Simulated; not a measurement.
# Cd2H2, PBE with spin-orbit coupling: a self-consistent calculation at fixed positions

Program: an electronic-structure code (development build), plane waves with its own PAW datasets. The cell is a known structure type with other elements put in, then strained and with its atoms displaced. It was generated, and needn't be a real material.

## Input

Lengths are in Å, energies in eV and positions fractional. Keys for the starting density, mixing and convergence are left out.

```yaml
crystal:
  lattice:
    - [1.744244, 2.877292, 0.003856]
    - [-1.763765, 2.888563, -0.013574]
    - [0.027799, -0.008949, 5.406403]
  atoms:
    - { symbol: Cd, position: [0.362319, 0.262326, 0.002199] }
    - { symbol: Cd, position: [0.808258, 0.506052, 0.498985] }
    - { symbol: H, position: [0.333732, 0.401529, 0.390094] }
    - { symbol: H, position: [0.776275, 0.645533, 0.896111] }
kpoints:
  mp_grid: { grid: [6, 6, 4], shift: [0.5, 0.0, 0.5] }
magnetization:
  noncollinear: true
  spin_orbit: true
scf:
  occupations: { method: gaussian, width: 0.2113 }
hamiltonian:
  pseudopotentials: { kind: paw_fr }
  xc: pbe
basis:
  ecutwfc: 420
```

## Result

- Free energy: -16543.6954 eV per cell, -4135.9239 eV per atom (its zero depends on the PAW datasets)
- Energy extrapolated to zero smearing: -16543.6876 eV per cell
- Valence electrons: 42
- k-points at the start of the run: 72
- Spin: spinor wavefunctions, with every site's spin moment under 0.01 μB

Electrons near each atom are the smooth valence density's integral over a sphere (radii in Å: Cd 1.40, H 0.66). The spheres may overlap, only waves up to 11 Å⁻¹ are summed, and the values aren't ionic charges.

| Atom | Electrons |
|---|---|
| Cd 1 | 18.78 |
| Cd 2 | 18.85 |
| H 3 | 0.67 |
| H 4 | 0.62 |

Long-wave Fourier components of the smooth valence density, as its integral over the cell times exp(-iG·r), in electrons:

| h k l | d, Å | Re | Im |
|---|---|---|---|
| 0 0 1 | 5.406 | 0.02 | -0.38 |
| 0 1 0 | 3.006 | -15.4 | -12.8 |
| 1 0 0 | 2.988 | -4.09 | 2.38 |
| 1 1 0 | 2.883 | -15.1 | -2.44 |
| 0 0 2 | 2.703 | 25.2 | 1.02 |
| 0 1 -1 | 2.639 | 12.0 | -12.2 |
| 1 0 1 | 2.623 | -12.7 | -19.4 |
| 0 1 1 | 2.615 | 10.6 | -11.7 |
| 1 0 -1 | 2.608 | -11.1 | -20.0 |
| 1 1 -1 | 2.547 | -4.70 | 18.7 |
| 1 1 1 | 2.540 | -3.55 | 18.4 |
| 0 1 -2 | 2.020 | -9.88 | -8.23 |
| 1 0 2 | 2.011 | -3.07 | 1.72 |
| 0 1 2 | 2.000 | -10.4 | -9.52 |

This state isn't known to be the ground state.
